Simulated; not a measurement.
# Se2K4O8, BLYP: a self-consistent calculation at fixed positions

Program: an electronic-structure code (development build), plane waves with its own PAW datasets. The cell is a known structure type with other elements put in, then strained and with its atoms displaced. It was generated, and needn't be a real material.

## Input

Lengths are in Å, energies in eV and positions fractional. Keys for the starting density, mixing and convergence are left out.

```yaml
crystal:
  lattice:
    - [5.774558, 0.020045, 0.056113]
    - [-2.869919, 5.140552, -0.045087]
    - [0.071751, -0.025147, 7.679647]
  atoms:
    - { symbol: Se, position: [0.319338, 0.660327, 0.273561] }
    - { symbol: Se, position: [0.661021, 0.310496, 0.730531] }
    - { symbol: K, position: [0.323527, 0.65736, 0.834815] }
    - { symbol: K, position: [0.696015, 0.364348, 0.179421] }
    - { symbol: K, position: [0.994816, 0.021145, 0.494256] }
    - { symbol: K, position: [0.995665, 0.016935, 0.002032] }
    - { symbol: O, position: [0.325949, 0.680581, 0.493533] }
    - { symbol: O, position: [0.672869, 0.312663, 0.511483] }
    - { symbol: O, position: [0.173011, 0.33472, 0.202116] }
    - { symbol: O, position: [0.629047, 0.807393, 0.198624] }
    - { symbol: O, position: [0.159082, 0.818389, 0.198385] }
    - { symbol: O, position: [0.378313, 0.197743, 0.790781] }
    - { symbol: O, position: [0.824416, 0.63735, 0.796476] }
    - { symbol: O, position: [0.831656, 0.183087, 0.819085] }
kpoints:
  mp_grid: { grid: [4, 4, 3], shift: [0.0, 0.0, 0.5] }
magnetization:
  spin_polarized: false
scf:
  occupations: { method: methfessel_paxton, width: 0.0109 }
  lower_state_search: "off"
hamiltonian:
  pseudopotentials: { kind: paw }
  xc: blyp
basis:
  ecutwfc: 420
```

## Result

- Free energy: -21686.4123 eV per cell, -1549.0295 eV per atom (its zero depends on the PAW datasets)
- Energy extrapolated to zero smearing: -21686.4123 eV per cell
- Valence electrons: 116
- k-points at the start of the run: 26
- Spin: not polarised

Electrons near each atom are the smooth valence density's integral over a sphere (radii in Å: Se 1.40, K 1.40, O 0.95). The spheres may overlap, only waves up to 11 Å⁻¹ are summed, and the values aren't ionic charges.

| Atom | Electrons |
|---|---|
| Se 1 | 17.44 |
| Se 2 | 18.46 |
| K 3 | 7.83 |
| K 4 | 7.86 |
| K 5 | 7.82 |
| K 6 | 8.14 |
| O 7 | 5.70 |
| O 8 | 5.73 |
| O 9 | 5.68 |
| O 10 | 5.78 |
| O 11 | 5.71 |
| O 12 | 6.03 |
| O 13 | 5.69 |
| O 14 | 5.81 |

Long-wave Fourier components of the smooth valence density, as its integral over the cell times exp(-iG·r), in electrons:

| h k l | d, Å | Re | Im |
|---|---|---|---|
| 0 0 1 | 7.678 | 2.89 | -0.58 |
| 0 1 0 | 5.150 | -9.14 | -2.90 |
| 1 0 0 | 5.051 | -6.09 | 0.43 |
| 1 -1 0 | 5.022 | -11.4 | 1.90 |
| 0 1 -1 | 4.291 | -20.6 | -0.99 |
| 0 1 1 | 4.264 | 26.8 | 1.80 |
| 1 0 1 | 4.246 | -16.5 | -2.05 |
| 1 -1 1 | 4.242 | 27.2 | -1.45 |
| 1 0 -1 | 4.194 | 27.4 | 3.71 |
| 1 -1 -1 | 4.165 | -14.9 | 2.20 |
| 0 0 2 | 3.839 | -31.7 | 1.36 |
| 0 1 -2 | 3.088 | 25.1 | 0.63 |
| 1 -1 2 | 3.080 | 6.94 | 2.21 |
| 1 0 2 | 3.077 | 24.0 | 0.61 |

This state isn't known to be the ground state.
